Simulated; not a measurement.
# Cs3InF6, PBE: a self-consistent calculation at fixed positions

Program: an electronic-structure code (development build), plane waves with its own PAW datasets. The cell is a known structure type with other elements put in, at an estimated volume. It was generated, and needn't be a real material.

## Input

Lengths are in Å, energies in eV and positions fractional. Keys for the starting density, mixing and convergence are left out.

```yaml
crystal:
  lattice:
    - [0.0, 4.741906, 4.741906]
    - [4.741906, 0.0, 4.741906]
    - [4.741906, 4.741906, 0.0]
  atoms:
    - { symbol: Cs, position: [0.25, 0.25, 0.25] }
    - { symbol: Cs, position: [0.75, 0.75, 0.75] }
    - { symbol: Cs, position: [0.0, 0.0, 0.0] }
    - { symbol: In, position: [0.5, 0.5, 0.5] }
    - { symbol: F, position: [0.3076, 0.6924, 0.3076] }
    - { symbol: F, position: [0.3076, 0.6924, 0.6924] }
    - { symbol: F, position: [0.6924, 0.3076, 0.6924] }
    - { symbol: F, position: [0.6924, 0.3076, 0.3076] }
    - { symbol: F, position: [0.3076, 0.3076, 0.6924] }
    - { symbol: F, position: [0.6924, 0.6924, 0.3076] }
kpoints:
  mp_grid: { grid: [4, 4, 4], shift: [0.0, 0.0, 0.0] }
magnetization:
  spin_polarized: false
scf:
  occupations: { method: fermi_dirac }
  lower_state_search: "off"
hamiltonian:
  pseudopotentials: { kind: paw }
  xc: pbe
basis:
  ecutwfc: 420
```

## Result

- Free energy: -27465.3510 eV per cell, -2746.5351 eV per atom (its zero depends on the PAW datasets)
- Energy extrapolated to zero smearing: -27465.3510 eV per cell
- Valence electrons: 82
- k-points at the start of the run: 8
- Spin: not polarised

Electrons near each atom are the smooth valence density's integral over a sphere (radii in Å: Cs 1.40, In 1.40, F 0.96). The spheres may overlap, only waves up to 11 Å⁻¹ are summed, and the values aren't ionic charges.

| Atom | Electrons |
|---|---|
| Cs 1 | 6.67 |
| Cs 2 | 6.67 |
| Cs 3 | 6.71 |
| In 4 | 14.03 |
| F 5 | 6.82 |
| F 6 | 6.82 |
| F 7 | 6.82 |
| F 8 | 6.82 |
| F 9 | 6.82 |
| F 10 | 6.82 |

Long-wave Fourier components of the smooth valence density, as its integral over the cell times exp(-iG·r), in electrons:

| h k l | d, Å | Re | Im |
|---|---|---|---|
| 0 0 1 | 5.476 | -18.5 | 0.00 |
| 0 1 0 | 5.476 | -18.5 | 0.00 |
| 1 0 0 | 5.476 | -18.5 | 0.00 |
| 1 1 1 | 5.476 | -18.5 | 0.00 |
| 0 1 1 | 4.742 | 20.8 | 0.00 |
| 1 0 1 | 4.742 | 20.8 | 0.00 |
| 1 1 0 | 4.742 | 20.8 | 0.00 |
| 0 1 -1 | 3.353 | 13.3 | 0.00 |
| 1 0 -1 | 3.353 | 13.3 | 0.00 |
| 1 1 2 | 3.353 | 13.3 | 0.00 |
| 1 -1 0 | 3.353 | 13.3 | 0.00 |
| 1 2 1 | 3.353 | 13.3 | 0.00 |
| 2 1 1 | 3.353 | 13.3 | 0.00 |
| 0 1 2 | 2.860 | -2.61 | 0.00 |

This state isn't known to be the ground state.
